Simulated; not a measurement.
# Mn2O2, PBE: a self-consistent calculation at fixed positions

Program: an electronic-structure code (development build), plane waves with its own PAW datasets. The cell is a known structure type with other elements put in, at an estimated volume. It was generated, and needn't be a real material.

## Input

Lengths are in Å, energies in eV and positions fractional. Keys for the starting density, mixing and convergence are left out.

```yaml
crystal:
  lattice:
    - [4.40225651, 2.20112826, 2.20112826]
    - [2.20112826, 4.40225651, 2.20112826]
    - [2.20112826, 2.20112826, 4.40225651]
  atoms:
    - { symbol: Mn, position: [0.0, 0.0, 0.0], spin: 5.0 }
    - { symbol: Mn, position: [0.5, 0.5, 0.5], spin: -5.0 }
    - { symbol: O, position: [0.25, 0.25, 0.25] }
    - { symbol: O, position: [0.75, 0.75, 0.75] }
kpoints:
  mp_grid: { grid: [7, 7, 7], shift: [0.5, 0.5, 0.5] }
magnetization:
  spin_polarized: true
scf:
  occupations: { method: fermi_dirac }
hamiltonian:
  pseudopotentials: { kind: paw }
  xc: pbe
basis:
  ecutwfc: 420
```

## Result

- Free energy: -8932.6340 eV per cell, -2233.1585 eV per atom (its zero depends on the PAW datasets)
- Energy extrapolated to zero smearing: -8932.6335 eV per cell
- Valence electrons: 42
- k-points at the start of the run: 44
- Spin: collinear
- Total spin moment of the cell: about 0.0 μB

Electrons near each atom are the smooth valence density's integral over a sphere (radii in Å: Mn 1.40, O 0.95). The spheres may overlap, only waves up to 11 Å⁻¹ are summed, and the values aren't ionic charges. The spin moments are the program's own, from other spheres that don't overlap.

| Atom | Electrons | Spin moment, μB |
|---|---|---|
| Mn 1 | 14.29 | 4.03 |
| Mn 2 | 14.29 | -4.03 |
| O 3 | 5.68 | 0.00 |
| O 4 | 5.68 | 0.00 |

Long-wave Fourier components of the smooth valence density, as its integral over the cell times exp(-iG·r), in electrons:

| h k l | d, Å | Re | Im |
|---|---|---|---|
| 2 2 2 | 2.542 | 10.7 | 0.00 |
| 1 0 1 | 2.542 | 10.7 | 0.00 |
| 0 1 1 | 2.542 | 10.7 | 0.00 |
| 1 1 0 | 2.542 | 10.7 | 0.00 |
| 2 1 1 | 2.201 | 23.5 | 0.00 |
| 1 1 2 | 2.201 | 23.5 | 0.00 |
| 1 2 1 | 2.201 | 23.5 | 0.00 |
| 3 2 3 | 1.556 | 15.1 | 0.00 |
| 3 3 2 | 1.556 | 15.1 | 0.00 |
| 2 3 3 | 1.556 | 15.1 | 0.00 |
| 1 0 -1 | 1.556 | 15.1 | 0.00 |
| 1 -1 0 | 1.556 | 15.1 | 0.00 |
| 0 1 -1 | 1.556 | 15.1 | 0.00 |
| 4 3 3 | 1.327 | 6.00 | 0.00 |

This state isn't known to be the ground state.
